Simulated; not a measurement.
# BC, PBE: a self-consistent calculation at fixed positions

Program: an electronic-structure code (development build), plane waves with its own PAW datasets. The cell is a known structure type with other elements put in, then strained and with its atoms displaced. It was generated, and needn't be a real material.

## Input

Lengths are in Å, energies in eV and positions fractional. Keys for the starting density, mixing and convergence are left out.

```yaml
crystal:
  lattice:
    - [-0.003411, 1.836214, 1.818271]
    - [1.832014, -0.009383, 1.824243]
    - [1.828618, 1.838791, -0.005987]
  atoms:
    - { symbol: B, position: [0.000828, 0.999039, 0.006419] }
    - { symbol: C, position: [0.242091, 0.263356, 0.240996] }
kpoints:
  mp_grid: { grid: [8, 8, 8], shift: [0.5, 0.0, 0.5] }
magnetization:
  spin_polarized: false
scf:
  occupations: { method: fermi_dirac }
  lower_state_search: "off"
hamiltonian:
  pseudopotentials: { kind: paw }
  xc: pbe
basis:
  ecutwfc: 420
```

## Result

- Free energy: -405.7730 eV per cell, -202.8865 eV per atom (its zero depends on the PAW datasets)
- Energy extrapolated to zero smearing: -405.7618 eV per cell
- Valence electrons: 7
- k-points at the start of the run: 256
- Spin: not polarised

Electrons near each atom are the smooth valence density's integral over a sphere (radii in Å: B 1.15, C 1.06). The spheres may overlap, only waves up to 11 Å⁻¹ are summed, and the values aren't ionic charges.

| Atom | Electrons |
|---|---|
| B 1 | 4.05 |
| C 2 | 4.38 |

Long-wave Fourier components of the smooth valence density, as its integral over the cell times exp(-iG·r), in electrons:

| h k l | d, Å | Re | Im |
|---|---|---|---|
| 0 1 0 | 2.123 | 0.55 | -1.43 |
| 0 0 1 | 2.118 | 0.77 | -1.49 |
| 1 0 0 | 2.114 | 0.75 | -1.45 |
| 1 1 1 | 2.109 | 0.62 | 1.40 |
| 1 0 1 | 1.842 | -0.62 | -0.15 |
| 0 1 1 | 1.832 | -0.61 | 0.01 |
| 1 1 0 | 1.824 | -0.61 | 0.04 |
| 1 -1 0 | 1.301 | 0.20 | 0.03 |
| 0 1 -1 | 1.300 | 0.21 | -0.03 |
| 1 1 2 | 1.297 | 0.21 | 0.02 |
| 1 0 -1 | 1.293 | 0.24 | 0.00 |
| 1 2 1 | 1.293 | 0.16 | -0.01 |
| 2 1 1 | 1.292 | 0.20 | 0.02 |
| 1 -1 1 | 1.112 | -0.08 | -0.03 |

This state isn't known to be the ground state.
